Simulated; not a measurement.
# N9Ta2Na2Ca3, LDA: a self-consistent calculation at fixed positions

Program: an electronic-structure code (development build), plane waves with its own PAW datasets. The cell is a known structure type with other elements put in, at an estimated volume. It was generated, and needn't be a real material.

## Input

Lengths are in Å, energies in eV and positions fractional. Keys for the starting density, mixing and convergence are left out.

```yaml
crystal:
  lattice:
    - [2.892203, 5.009443, 0.0]
    - [-2.892203, 5.009443, 0.0]
    - [-2.892203, 1.669811, 7.961441]
  atoms:
    - { symbol: "N", position: [0.1574, 0.0548, 0.312] }
    - { symbol: "N", position: [0.7878, 0.8454, 0.312] }
    - { symbol: "N", position: [0.3668, 0.4758, 0.312] }
    - { symbol: "N", position: [0.2122, 0.9452, 0.688] }
    - { symbol: "N", position: [0.6332, 0.1546, 0.688] }
    - { symbol: "N", position: [0.8426, 0.5242, 0.688] }
    - { symbol: "N", position: [0.2617, 0.7383, 0.0] }
    - { symbol: "N", position: [0.0, 0.2617, 0.0] }
    - { symbol: "N", position: [0.7383, 0.0, 0.0] }
    - { symbol: Ta, position: [0.06481, 0.87038, 0.19443] }
    - { symbol: Ta, position: [0.93519, 0.12962, 0.80557] }
    - { symbol: Na, position: [0.202, 0.596, 0.606] }
    - { symbol: Na, position: [0.798, 0.404, 0.394] }
    - { symbol: Ca, position: [0.36845, 0.2631, 0.10535] }
    - { symbol: Ca, position: [0.63155, 0.7369, 0.89465] }
    - { symbol: Ca, position: [0.5, 0.0, 0.5] }
kpoints:
  mp_grid: { grid: [4, 4, 3], shift: [0.0, 0.0, 0.0] }
magnetization:
  spin_polarized: false
scf:
  occupations: { method: fermi_dirac }
  lower_state_search: "off"
hamiltonian:
  pseudopotentials: { kind: paw }
  xc: lda
basis:
  ecutwfc: 420
```

## Result

- Free energy: -30982.4302 eV per cell, -1936.4019 eV per atom (its zero depends on the PAW datasets)
- Energy extrapolated to zero smearing: -30982.2204 eV per cell
- Valence electrons: 119
- k-points at the start of the run: 17
- Spin: not polarised

Electrons near each atom are the smooth valence density's integral over a sphere (radii in Å: N 1.02, Ta 1.40, Na 1.40, Ca 1.40). The spheres may overlap, only waves up to 11 Å⁻¹ are summed, and the values aren't ionic charges.

| Atom | Electrons |
|---|---|
| N 1 | 4.71 |
| N 2 | 4.71 |
| N 3 | 4.71 |
| N 4 | 4.71 |
| N 5 | 4.71 |
| N 6 | 4.71 |
| N 7 | 4.70 |
| N 8 | 4.70 |
| N 9 | 4.70 |
| Ta 10 | 12.13 |
| Ta 11 | 12.13 |
| Na 12 | 8.40 |
| Na 13 | 8.40 |
| Ca 14 | 8.74 |
| Ca 15 | 8.74 |
| Ca 16 | 8.75 |

Long-wave Fourier components of the smooth valence density, as its integral over the cell times exp(-iG·r), in electrons:

| h k l | d, Å | Re | Im |
|---|---|---|---|
| 0 0 1 | 7.961 | 3.16 | 0.00 |
| 0 1 1 | 4.903 | 8.94 | 0.00 |
| 1 0 0 | 4.903 | 8.94 | 0.00 |
| 1 1 0 | 4.903 | 8.94 | 0.00 |
| 0 1 0 | 4.620 | 14.6 | 0.00 |
| 1 0 -1 | 4.620 | 14.6 | 0.00 |
| 1 1 1 | 4.620 | 14.6 | 0.00 |
| 0 0 2 | 3.981 | -4.51 | 0.00 |
| 1 0 1 | 3.838 | -3.84 | 0.00 |
| 0 1 2 | 3.838 | -3.84 | 0.00 |
| 1 1 -1 | 3.838 | -3.84 | 0.00 |
| 0 1 -1 | 3.457 | 7.30 | 0.00 |
| 1 0 -2 | 3.457 | 7.30 | 0.00 |
| 1 1 2 | 3.457 | 7.30 | 0.00 |

This state isn't known to be the ground state.
